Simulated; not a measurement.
# Ti2O4, r2SCAN with spin-orbit coupling: a self-consistent calculation at fixed positions

Program: an electronic-structure code (development build), plane waves with its own PAW datasets. The cell matches entry 1530151 of the Crystallography Open Database, at 1.000 times its volume per atom.

## Input

Lengths are in Å, energies in eV and positions fractional. Keys for the starting density, mixing and convergence are left out.

```yaml
crystal:
  lattice:
    - [-1.89, 1.89, 4.755]
    - [1.89, -1.89, 4.755]
    - [1.89, 1.89, -4.755]
  atoms:
    - { symbol: Ti, position: [0.0, 0.0, 0.0], spin: 1, spin_axis: [0.34649, 0.34649, -0.87172] }
    - { symbol: Ti, position: [0.75, 0.25, 0.5], spin: 1, spin_axis: [0.34649, 0.34649, -0.87172] }
    - { symbol: O, position: [0.1775, 0.1775, 0.0] }
    - { symbol: O, position: [0.9275, 0.4275, 0.5] }
    - { symbol: O, position: [0.5725, 0.0725, 0.5] }
    - { symbol: O, position: [0.8225, 0.8225, 0.0] }
kpoints:
  mp_grid: { grid: [5, 5, 7], shift: [0.5, 0.5, 0.5] }
magnetization:
  noncollinear: true
  spin_orbit: true
scf:
  occupations: { method: fermi_dirac, width: 0.016 }
hamiltonian:
  pseudopotentials: { kind: paw_fr }
  xc: r2scan
basis:
  ecutwfc: 500
```

## Result

- Free energy: -7286.3341 eV per cell, -1214.3890 eV per atom (its zero depends on the PAW datasets)
- Energy extrapolated to zero smearing: -7286.3341 eV per cell
- Valence electrons: 48
- k-points at the start of the run: 54
- Spin: spinor wavefunctions, with every site's spin moment under 0.01 μB

Electrons near each atom are the smooth valence density's integral over a sphere (radii in Å: Ti 1.40, O 0.95). The spheres may overlap, only waves up to 11 Å⁻¹ are summed, and the values aren't ionic charges.

| Atom | Electrons |
|---|---|
| Ti 1 | 13.00 |
| Ti 2 | 13.00 |
| O 3 | 5.94 |
| O 4 | 5.94 |
| O 5 | 5.94 |
| O 6 | 5.94 |

Long-wave Fourier components of the smooth valence density, as its integral over the cell times exp(-iG·r), in electrons:

| h k l | d, Å | Re | Im |
|---|---|---|---|
| 1 0 -1 | 3.513 | 12.3 | -12.3 |
| 0 1 0 | 3.513 | 12.3 | -12.3 |
| 0 1 -1 | 3.513 | 12.3 | 12.3 |
| 1 0 0 | 3.513 | 12.3 | 12.3 |
| 2 1 -2 | 2.429 | -1.66 | -1.66 |
| 1 2 -2 | 2.429 | -1.66 | 1.66 |
| 1 2 -1 | 2.429 | -1.66 | -1.66 |
| 2 1 -1 | 2.429 | -1.66 | 1.66 |
| 2 2 -2 | 2.377 | 7.75 | 0.00 |
| 2 0 -1 | 2.330 | 2.41 | 0.00 |
| 0 2 -1 | 2.330 | 2.41 | 0.00 |
| 1 1 0 | 2.330 | 2.41 | 0.00 |
| 1 1 -2 | 2.330 | 2.41 | 0.00 |
| 1 -1 1 | 1.890 | 20.6 | 0.00 |

This state isn't known to be the ground state.
